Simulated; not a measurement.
# Fe2O4H2, LDA with spin-orbit coupling: a self-consistent calculation at fixed positions

Program: an electronic-structure code (development build), plane waves with its own PAW datasets. The cell matches entry 1011088 of the Crystallography Open Database, at 1.017 times its volume per atom.

## Input

Lengths are in Å, energies in eV and positions fractional. Keys for the starting density, mixing and convergence are left out.

```yaml
crystal:
  lattice:
    - [-3.89155904, 0.0, 0.0]
    - [0.0, -6.23453903, 1.53852334]
    - [0.0, 6.23453903, 1.53852334]
  atoms:
    - { symbol: Fe, position: [0.75, 0.19, 0.81], spin: 4, spin_axis: [0.0, 0.97087, 0.23959] }
    - { symbol: Fe, position: [0.25, 0.81, 0.19], spin: -4, spin_axis: [0.0, 0.97087, 0.23959] }
    - { symbol: O, position: [0.75, 0.81, 0.19] }
    - { symbol: O, position: [0.25, 0.19, 0.81] }
    - { symbol: O, position: [0.75, 0.577, 0.423] }
    - { symbol: O, position: [0.25, 0.423, 0.577] }
    - { symbol: H, position: [0.0, 0.0, 0.0] }
    - { symbol: H, position: [0.5, 0.0, 0.0] }
kpoints:
  mp_grid: { grid: [5, 6, 6], shift: [0.5, 0.5, 0.5] }
magnetization:
  noncollinear: true
  spin_orbit: true
scf:
  occupations: { method: fermi_dirac }
hamiltonian:
  pseudopotentials: { kind: paw_fr }
  xc: lda
basis:
  ecutwfc: 420
```

## Result

- Free energy: -11083.3935 eV per cell, -1385.4242 eV per atom (its zero depends on the PAW datasets)
- Energy extrapolated to zero smearing: -11083.3111 eV per cell
- Valence electrons: 58
- k-points at the start of the run: 90
- Spin: spinor wavefunctions
- Total spin moment of the cell: about (0.0, 0.0, 0.0) μB

Electrons near each atom are the smooth valence density's integral over a sphere (radii in Å: Fe 1.40, O 0.95, H 0.66). The spheres may overlap, only waves up to 11 Å⁻¹ are summed, and the values aren't ionic charges. The spin moments are the program's own, under a smooth weight round each atom that overlaps its neighbours', so an atom can show some of a neighbour's spin and they needn't add up to the total.

| Atom | Electrons | Spin moment (x, y, z), μB |
|---|---|---|
| Fe 1 | 15.89 | 0.00, 0.22, 2.90 |
| Fe 2 | 15.89 | 0.00, -0.22, -2.90 |
| O 3 | 5.60 | 0.00, -0.01, -0.17 |
| O 4 | 5.60 | 0.00, 0.01, 0.17 |
| O 5 | 5.40 | 0.00, 0.02, 0.26 |
| O 6 | 5.40 | 0.00, -0.02, -0.26 |
| H 7 | 0.33 | 0.00, 0.00, 0.00 |
| H 8 | 0.33 | 0.00, 0.00, 0.00 |

Long-wave Fourier components of the smooth valence density, as its integral over the cell times exp(-iG·r), in electrons:

| h k l | d, Å | Re | Im |
|---|---|---|---|
| 0 1 -1 | 6.234 | -21.2 | 0.00 |
| 1 1 -1 | 3.301 | 17.4 | 0.00 |
| 1 -1 1 | 3.301 | -17.4 | 0.00 |
| 0 2 -2 | 3.117 | -0.27 | 0.00 |
| 0 0 1 | 2.987 | 4.55 | 0.00 |
| 0 1 0 | 2.987 | 4.55 | 0.00 |
| 0 1 -2 | 2.473 | -25.1 | 0.00 |
| 0 2 -1 | 2.473 | -25.1 | 0.00 |
| 1 2 -2 | 2.433 | -5.40 | 0.00 |
| 1 -2 2 | 2.433 | 5.40 | 0.00 |
| 1 0 1 | 2.370 | -7.90 | 0.00 |
| 1 0 -1 | 2.370 | 7.90 | 0.00 |
| 1 1 0 | 2.370 | 7.90 | 0.00 |
| 1 -1 0 | 2.370 | -7.90 | 0.00 |

This state isn't known to be the ground state.
